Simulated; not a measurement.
# Rb2Br6Mn2, PBE: a self-consistent calculation at fixed positions

Program: an electronic-structure code (development build), plane waves with its own PAW datasets. The cell is a slab in vacuum. It was generated, and needn't be a real material.

## Input

Lengths are in Å, energies in eV and positions fractional. Keys for the starting density, mixing and convergence are left out.

```yaml
crystal:
  lattice:
    - [6.637795, 0.0, 0.0]
    - [0.326818, -7.214516, 0.0]
    - [0.0, 0.0, 16.008469]
  atoms:
    - { symbol: Rb, position: [0.754044, 0.656803, 0.242831] }
    - { symbol: Rb, position: [0.244678, 0.189059, 0.383999] }
    - { symbol: Br, position: [0.240196, 0.381052, 0.16083] }
    - { symbol: Br, position: [0.75283, 0.352679, 0.028341] }
    - { symbol: Br, position: [0.245264, 0.678023, 0.389979] }
    - { symbol: Br, position: [0.78066, 0.894684, 0.037134] }
    - { symbol: Br, position: [0.201805, 0.901173, 0.179362] }
    - { symbol: Br, position: [0.757688, 0.152804, 0.225018] }
    - { symbol: Mn, position: [0.021927, 0.116416, 0.094972] }
    - { symbol: Mn, position: [0.476439, 0.150723, 0.101859] }
kpoints:
  mp_grid: { grid: [3, 3, 1], shift: [0.0, 0.5, 0.0] }
magnetization:
  spin_polarized: false
scf:
  occupations: { method: methfessel_paxton, width: 0.2995 }
  lower_state_search: "off"
hamiltonian:
  pseudopotentials: { kind: paw }
  xc: pbe
basis:
  ecutwfc: 420
```

## Result

- Free energy: -31035.9313 eV per cell, -3103.5931 eV per atom (its zero depends on the PAW datasets)
- Energy extrapolated to zero smearing: -31035.8801 eV per cell
- Valence electrons: 90
- k-points at the start of the run: 5
- Spin: not polarised

Electrons near each atom are the smooth valence density's integral over a sphere (radii in Å: Rb 1.40, Br 1.40, Mn 1.40). The spheres may overlap, only waves up to 11 Å⁻¹ are summed, and the values aren't ionic charges.

| Atom | Electrons |
|---|---|
| Rb 1 | 7.42 |
| Rb 2 | 7.42 |
| Br 3 | 6.08 |
| Br 4 | 6.02 |
| Br 5 | 6.04 |
| Br 6 | 6.03 |
| Br 7 | 6.10 |
| Br 8 | 6.05 |
| Mn 9 | 14.21 |
| Mn 10 | 13.98 |

Long-wave Fourier components of the smooth valence density, as its integral over the cell times exp(-iG·r), in electrons:

| h k l | d, Å | Re | Im |
|---|---|---|---|
| 0 0 1 | 16.009 | 33.7 | -57.2 |
| 0 0 2 | 8.004 | 2.32 | -30.5 |
| 0 1 0 | 7.215 | 19.3 | -22.0 |
| 1 0 0 | 6.631 | 4.27 | -3.92 |
| 0 1 1 | 6.577 | 4.26 | -29.0 |
| 0 1 -1 | 6.577 | 27.7 | -6.96 |
| 1 0 1 | 6.126 | -3.31 | 11.3 |
| 1 0 -1 | 6.126 | 7.65 | 16.1 |
| 0 1 2 | 5.359 | -12.9 | -26.0 |
| 0 1 -2 | 5.359 | 24.6 | 8.89 |
| 0 0 3 | 5.336 | -6.00 | -29.3 |
| 1 0 2 | 5.106 | 6.67 | -0.92 |
| 1 0 -2 | 5.106 | -5.55 | 1.79 |
| 1 1 0 | 4.996 | -0.72 | 0.55 |

This state isn't known to be the ground state.
